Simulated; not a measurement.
# TlBiAu4, r2SCAN: a self-consistent calculation at fixed positions

Program: an electronic-structure code (development build), plane waves with its own PAW datasets. The cell is a crystal's, with a point defect. It was generated, and needn't be a real material.

## Input

Lengths are in Å, energies in eV and positions fractional. Keys for the starting density, mixing and convergence are left out.

```yaml
crystal:
  lattice:
    - [0.116114, 3.993251, 4.095934]
    - [4.005836, 0.159111, 4.052937]
    - [4.038776, 3.983194, 0.126171]
  atoms:
    - { symbol: Tl, position: [0.02101, 0.913015, 0.058422] }
    - { symbol: Bi, position: [0.257128, 0.220484, 0.26628] }
    - { symbol: Au, position: [0.649812, 0.570949, 0.650365] }
    - { symbol: Au, position: [0.086044, 0.639142, 0.655852] }
    - { symbol: Au, position: [0.619014, 0.643521, 0.161222] }
    - { symbol: Au, position: [0.668408, 0.09419, 0.600316] }
kpoints:
  mp_grid: { grid: [4, 4, 4], shift: [0.5, 0.0, 0.5] }
magnetization:
  spin_polarized: false
scf:
  occupations: { method: fermi_dirac, width: 0.0178 }
  lower_state_search: "off"
hamiltonian:
  pseudopotentials: { kind: paw }
  xc: r2scan
basis:
  ecutwfc: 500
```

## Result

- Free energy: -76522.5635 eV per cell, -12753.7606 eV per atom (its zero depends on the PAW datasets)
- Energy extrapolated to zero smearing: -76522.5623 eV per cell
- Valence electrons: 104
- k-points at the start of the run: 32
- Spin: not polarised

Electrons near each atom are the smooth valence density's integral over a sphere (radii in Å: Tl 1.40, Bi 1.40, Au 1.40). The spheres may overlap, only waves up to 11 Å⁻¹ are summed, and the values aren't ionic charges.

| Atom | Electrons |
|---|---|
| Tl 1 | 11.30 |
| Bi 2 | 12.74 |
| Au 3 | 17.90 |
| Au 4 | 18.05 |
| Au 5 | 17.96 |
| Au 6 | 18.04 |

Long-wave Fourier components of the smooth valence density, as its integral over the cell times exp(-iG·r), in electrons:

| h k l | d, Å | Re | Im |
|---|---|---|---|
| 1 1 1 | 4.728 | -15.1 | -6.54 |
| 1 0 0 | 4.547 | -5.52 | 15.9 |
| 0 0 1 | 4.533 | -13.8 | 6.70 |
| 0 1 0 | 4.480 | -10.1 | 15.8 |
| 1 1 0 | 4.008 | -1.50 | 2.22 |
| 0 1 1 | 3.962 | -2.83 | -0.15 |
| 1 0 1 | 3.904 | -6.26 | -2.19 |
| 2 1 1 | 2.857 | 13.7 | -6.65 |
| 1 2 1 | 2.846 | 12.6 | -7.73 |
| 1 1 2 | 2.834 | 14.5 | 4.67 |
| 1 0 -1 | 2.790 | 13.9 | -10.2 |
| 0 1 -1 | 2.740 | 9.26 | 11.6 |
| 1 -1 0 | 2.730 | 11.9 | -7.64 |
| 2 2 1 | 2.460 | 24.4 | -12.7 |

This state isn't known to be the ground state.
